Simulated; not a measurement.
# YRu2Ge2, r2SCAN: a self-consistent calculation at fixed positions

Program: an electronic-structure code (development build), plane waves with its own PAW datasets. The cell is strained, with displaced atoms. It was generated, and needn't be a real material.

## Input

Lengths are in Å, energies in eV and positions fractional. Keys for the starting density, mixing and convergence are left out.

```yaml
crystal:
  lattice:
    - [-0.035997, 4.32417, -0.045552]
    - [4.173812, -0.035997, 0.09963]
    - [1.952924, 2.197116, -5.156272]
  atoms:
    - { symbol: "Y", position: [0.996039, 0.003126, 0.00192] }
    - { symbol: Ru, position: [0.766293, 0.234839, 0.456096] }
    - { symbol: Ru, position: [0.258041, 0.809695, 0.458237] }
    - { symbol: Ge, position: [0.362982, 0.397852, 0.24926] }
    - { symbol: Ge, position: [0.707179, 0.64927, 0.757342] }
kpoints:
  mp_grid: { grid: [5, 5, 4], shift: [0.0, 0.0, 0.5] }
magnetization:
  spin_polarized: false
scf:
  occupations: { method: fermi_dirac }
  lower_state_search: "off"
hamiltonian:
  pseudopotentials: { kind: paw }
  xc: r2scan
basis:
  ecutwfc: 500
```

## Result

- Free energy: -24249.0020 eV per cell, -4849.8004 eV per atom (its zero depends on the PAW datasets)
- Energy extrapolated to zero smearing: -24248.9512 eV per cell
- Valence electrons: 71
- k-points at the start of the run: 50
- Spin: not polarised

Electrons near each atom are the smooth valence density's integral over a sphere (radii in Å: Y 1.40, Ru 1.40, Ge 1.40). The spheres may overlap, only waves up to 11 Å⁻¹ are summed, and the values aren't ionic charges.

| Atom | Electrons |
|---|---|
| Y 1 | 8.75 |
| Ru 2 | 15.23 |
| Ru 3 | 15.38 |
| Ge 4 | 13.64 |
| Ge 5 | 13.30 |

Long-wave Fourier components of the smooth valence density, as its integral over the cell times exp(-iG·r), in electrons:

| h k l | d, Å | Re | Im |
|---|---|---|---|
| 0 0 1 | 5.178 | -17.1 | -7.29 |
| 1 0 1 | 4.018 | -12.9 | 4.74 |
| 1 0 0 | 3.961 | -2.73 | 2.41 |
| 0 1 0 | 3.931 | -3.13 | 1.42 |
| 0 1 1 | 3.808 | -14.6 | 1.70 |
| 1 -1 0 | 3.026 | 4.99 | -2.32 |
| 1 1 1 | 2.977 | 3.24 | -8.00 |
| 1 0 2 | 2.724 | 12.3 | -1.89 |
| 0 1 -1 | 2.721 | 13.5 | -0.04 |
| 1 0 -1 | 2.671 | 19.3 | -2.72 |
| 1 -1 1 | 2.668 | 25.8 | 5.06 |
| 1 1 0 | 2.602 | 15.4 | -1.56 |
| 0 1 2 | 2.601 | 19.7 | -0.79 |
| 0 0 2 | 2.589 | 0.67 | 9.11 |

This state isn't known to be the ground state.
